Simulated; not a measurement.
# BiCl, r2SCAN: a self-consistent calculation at fixed positions

Program: an electronic-structure code (development build), plane waves with its own PAW datasets. The cell is a known structure type with other elements put in, at an estimated volume. It was generated, and needn't be a real material.

## Input

Lengths are in Å, energies in eV and positions fractional. Keys for the starting density, mixing and convergence are left out.

```yaml
crystal:
  lattice:
    - [0.0, 3.135824, 3.135824]
    - [3.135824, 0.0, 3.135824]
    - [3.135824, 3.135824, 0.0]
  atoms:
    - { symbol: Bi, position: [0.0, 0.0, 0.0] }
    - { symbol: Cl, position: [0.25, 0.25, 0.25] }
kpoints:
  mp_grid: { grid: [5, 5, 5], shift: [0.0, 0.0, 0.0] }
magnetization:
  spin_polarized: false
scf:
  occupations: { method: fermi_dirac, width: 0.1498 }
  lower_state_search: "off"
hamiltonian:
  pseudopotentials: { kind: paw }
  xc: r2scan
basis:
  ecutwfc: 500
```

## Result

- Free energy: -13493.3844 eV per cell, -6746.6922 eV per atom (its zero depends on the PAW datasets)
- Energy extrapolated to zero smearing: -13493.3136 eV per cell
- Valence electrons: 22
- k-points at the start of the run: 10
- Spin: not polarised

Electrons near each atom are the smooth valence density's integral over a sphere (radii in Å: Bi 1.40, Cl 1.28). The spheres may overlap, only waves up to 11 Å⁻¹ are summed, and the values aren't ionic charges.

| Atom | Electrons |
|---|---|
| Bi 1 | 12.71 |
| Cl 2 | 6.28 |

Long-wave Fourier components of the smooth valence density, as its integral over the cell times exp(-iG·r), in electrons:

| h k l | d, Å | Re | Im |
|---|---|---|---|
| 0 0 1 | 3.621 | 9.33 | -4.28 |
| 0 1 0 | 3.621 | 9.33 | -4.28 |
| 1 0 0 | 3.621 | 9.33 | -4.28 |
| 1 1 1 | 3.621 | 9.33 | 4.28 |
| 0 1 1 | 3.136 | 4.49 | 0.00 |
| 1 0 1 | 3.136 | 4.49 | 0.00 |
| 1 1 0 | 3.136 | 4.49 | 0.00 |
| 0 1 -1 | 2.217 | 7.24 | 0.00 |
| 1 0 -1 | 2.217 | 7.24 | 0.00 |
| 1 1 2 | 2.217 | 7.24 | 0.00 |
| 1 2 1 | 2.217 | 7.24 | 0.00 |
| 1 -1 0 | 2.217 | 7.24 | 0.00 |
| 2 1 1 | 2.217 | 7.24 | 0.00 |
| 0 1 2 | 1.891 | 3.96 | 1.12 |

This state isn't known to be the ground state.
